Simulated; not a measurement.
# BaY2NiO5, a composed functional: a self-consistent calculation at fixed positions

Program: an electronic-structure code (development build), plane waves with its own PAW datasets. The cell is strained, with displaced atoms. It was generated, and needn't be a real material.

## Input

Lengths are in Å, energies in eV and positions fractional. Keys for the starting density, mixing and convergence are left out.

```yaml
crystal:
  lattice:
    - [-0.000464, 5.864558, 0.011034]
    - [3.856211, -0.000303, -0.007228]
    - [1.938754, 2.921284, -5.752235]
  atoms:
    - { symbol: Ba, position: [0.530355, 0.025992, 0.960073] }
    - { symbol: "Y", position: [0.207141, 0.222889, 0.597485] }
    - { symbol: "Y", position: [0.767996, 0.786339, 0.423698] }
    - { symbol: Ni, position: [0.009857, 0.511287, 0.005669] }
    - { symbol: O, position: [0.434775, 0.670508, 0.689623] }
    - { symbol: O, position: [0.912731, 0.66688, 0.671868] }
    - { symbol: O, position: [0.560027, 0.376396, 0.289451] }
    - { symbol: O, position: [0.10211, 0.337906, 0.285862] }
    - { symbol: O, position: [0.021405, 0.040667, 0.981559] }
kpoints:
  mp_grid: { grid: [4, 5, 3], shift: [0.0, 0.5, 0.5] }
magnetization:
  spin_polarized: false
scf:
  occupations: { method: gaussian, width: 0.0179 }
  lower_state_search: "off"
hamiltonian:
  pseudopotentials: { kind: paw }
  xc: { exchange: { slater: 0.45, pbe: 0.55 }, correlation: lyp }
basis:
  ecutwfc: 420
```

## Result

- Free energy: -22004.9076 eV per cell, -2444.9897 eV per atom (its zero depends on the PAW datasets)
- Energy extrapolated to zero smearing: -22004.9061 eV per cell
- Valence electrons: 80
- k-points at the start of the run: 31
- Spin: not polarised

Electrons near each atom are the smooth valence density's integral over a sphere (radii in Å: Ba 1.40, Y 1.40, Ni 1.38, O 0.95). The spheres may overlap, only waves up to 11 Å⁻¹ are summed, and the values aren't ionic charges.

| Atom | Electrons |
|---|---|
| Ba 1 | 7.36 |
| Y 2 | 9.04 |
| Y 3 | 9.28 |
| Ni 4 | 17.74 |
| O 5 | 5.72 |
| O 6 | 5.64 |
| O 7 | 5.60 |
| O 8 | 5.56 |
| O 9 | 5.71 |

Long-wave Fourier components of the smooth valence density, as its integral over the cell times exp(-iG·r), in electrons:

| h k l | d, Å | Re | Im |
|---|---|---|---|
| 0 0 1 | 5.754 | 6.91 | 1.97 |
| 1 0 0 | 5.233 | 17.1 | -0.83 |
| 1 0 1 | 5.217 | 18.8 | -2.20 |
| 0 1 1 | 3.660 | -12.7 | 0.55 |
| 0 1 0 | 3.652 | -13.8 | -0.04 |
| 1 -1 0 | 3.222 | 1.21 | 2.12 |
| 1 1 1 | 3.222 | -0.41 | 1.05 |
| 1 0 -1 | 3.216 | 8.83 | -1.35 |
| 1 0 2 | 3.205 | 8.42 | -1.87 |
| 2 0 1 | 2.932 | 14.0 | -3.44 |
| 0 0 2 | 2.877 | 11.3 | -1.62 |
| 1 -1 -1 | 2.818 | -20.9 | 0.88 |
| 1 1 2 | 2.812 | -19.6 | 3.88 |
| 1 1 0 | 2.810 | -21.3 | 0.19 |

This state isn't known to be the ground state.
